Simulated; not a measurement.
# SLi2, RPBE: a self-consistent calculation at fixed positions

Program: an electronic-structure code (development build), plane waves with its own PAW datasets. The cell is a known structure type with other elements put in, at an estimated volume. It was generated, and needn't be a real material.

## Input

Lengths are in Å, energies in eV and positions fractional. Keys for the starting density, mixing and convergence are left out.

```yaml
crystal:
  lattice:
    - [0.0, 2.900431, 2.900431]
    - [2.900431, 0.0, 2.900431]
    - [2.900431, 2.900431, 0.0]
  atoms:
    - { symbol: S, position: [0.0, 0.0, 0.0] }
    - { symbol: Li, position: [0.25, 0.25, 0.25] }
    - { symbol: Li, position: [0.75, 0.75, 0.75] }
kpoints:
  mp_grid: { grid: [5, 5, 5], shift: [0.0, 0.0, 0.0] }
magnetization:
  spin_polarized: false
scf:
  occupations: { method: fermi_dirac, width: 0.1302 }
  lower_state_search: "off"
hamiltonian:
  pseudopotentials: { kind: paw }
  xc: rpbe
basis:
  ecutwfc: 420
```

## Result

- Free energy: -1320.4106 eV per cell, -440.1369 eV per atom (its zero depends on the PAW datasets)
- Energy extrapolated to zero smearing: -1320.4106 eV per cell
- Valence electrons: 12
- k-points at the start of the run: 10
- Spin: not polarised

Electrons near each atom are the smooth valence density's integral over a sphere (radii in Å: S 1.32, Li 1.40). The spheres may overlap, only waves up to 11 Å⁻¹ are summed, and the values aren't ionic charges.

| Atom | Electrons |
|---|---|
| S 1 | 5.41 |
| Li 2 | 2.78 |
| Li 3 | 2.78 |

Long-wave Fourier components of the smooth valence density, as its integral over the cell times exp(-iG·r), in electrons:

| h k l | d, Å | Re | Im |
|---|---|---|---|
| 0 0 1 | 3.349 | 3.24 | 0.00 |
| 0 1 0 | 3.349 | 3.24 | 0.00 |
| 1 0 0 | 3.349 | 3.24 | 0.00 |
| 1 1 1 | 3.349 | 3.24 | 0.00 |
| 0 1 1 | 2.900 | -1.10 | 0.00 |
| 1 0 1 | 2.900 | -1.10 | 0.00 |
| 1 1 0 | 2.900 | -1.10 | 0.00 |
| 1 2 1 | 2.051 | 3.88 | 0.00 |
| 2 1 1 | 2.051 | 3.88 | 0.00 |
| 0 1 -1 | 2.051 | 3.88 | 0.00 |
| 1 0 -1 | 2.051 | 3.88 | 0.00 |
| 1 1 2 | 2.051 | 3.88 | 0.00 |
| 1 -1 0 | 2.051 | 3.88 | 0.00 |
| 0 1 2 | 1.749 | 0.26 | 0.00 |

This state isn't known to be the ground state.
